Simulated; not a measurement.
# K2NaF6Mo, r2SCAN: a self-consistent calculation at fixed positions

Program: an electronic-structure code (development build), plane waves with its own PAW datasets. The cell matches entry 1527543 of the Crystallography Open Database, at 1.037 times its volume per atom.

## Input

Lengths are in Å, energies in eV and positions fractional. Keys for the starting density, mixing and convergence are left out.

```yaml
crystal:
  lattice:
    - [0.0, 4.30168157, 4.30168157]
    - [4.30168157, 0.0, 4.30168157]
    - [4.30168157, 4.30168157, 0.0]
  atoms:
    - { symbol: K, position: [0.25, 0.25, 0.25] }
    - { symbol: K, position: [0.75, 0.75, 0.75] }
    - { symbol: Na, position: [0.5, 0.5, 0.5] }
    - { symbol: F, position: [0.76, 0.24, 0.24] }
    - { symbol: F, position: [0.24, 0.76, 0.24] }
    - { symbol: F, position: [0.24, 0.76, 0.76] }
    - { symbol: F, position: [0.76, 0.24, 0.76] }
    - { symbol: F, position: [0.24, 0.24, 0.76] }
    - { symbol: F, position: [0.76, 0.76, 0.24] }
    - { symbol: Mo, position: [0.0, 0.0, 0.0] }
kpoints:
  mp_grid: { grid: [4, 4, 4], shift: [0.0, 0.0, 0.0] }
magnetization:
  spin_polarized: false
scf:
  occupations: { method: fermi_dirac, width: 0.0538 }
  lower_state_search: "off"
hamiltonian:
  pseudopotentials: { kind: paw }
  xc: r2scan
basis:
  ecutwfc: 500
```

## Result

- Free energy: -14409.3478 eV per cell, -1440.9348 eV per atom (its zero depends on the PAW datasets)
- Energy extrapolated to zero smearing: -14409.2429 eV per cell
- Valence electrons: 83
- k-points at the start of the run: 8
- Spin: not polarised

Electrons near each atom are the smooth valence density's integral over a sphere (radii in Å: K 1.40, Na 1.40, F 0.96, Mo 1.40). The spheres may overlap, only waves up to 11 Å⁻¹ are summed, and the values aren't ionic charges.

| Atom | Electrons |
|---|---|
| K 1 | 7.79 |
| K 2 | 7.79 |
| Na 3 | 8.51 |
| F 4 | 6.74 |
| F 5 | 6.74 |
| F 6 | 6.74 |
| F 7 | 6.74 |
| F 8 | 6.74 |
| F 9 | 6.74 |
| Mo 10 | 12.72 |

Long-wave Fourier components of the smooth valence density, as its integral over the cell times exp(-iG·r), in electrons:

| h k l | d, Å | Re | Im |
|---|---|---|---|
| 0 0 1 | 4.967 | 5.42 | 0.00 |
| 0 1 0 | 4.967 | 5.42 | 0.00 |
| 1 0 0 | 4.967 | 5.42 | 0.00 |
| 1 1 1 | 4.967 | 5.42 | 0.00 |
| 0 1 1 | 4.302 | 17.4 | 0.00 |
| 1 0 1 | 4.302 | 17.4 | 0.00 |
| 1 1 0 | 4.302 | 17.4 | 0.00 |
| 0 1 -1 | 3.042 | 13.7 | 0.00 |
| 1 0 -1 | 3.042 | 13.7 | 0.00 |
| 1 1 2 | 3.042 | 13.7 | 0.00 |
| 1 2 1 | 3.042 | 13.7 | 0.00 |
| 1 -1 0 | 3.042 | 13.7 | 0.00 |
| 2 1 1 | 3.042 | 13.7 | 0.00 |
| 0 1 2 | 2.594 | -0.35 | 0.00 |

This state isn't known to be the ground state.
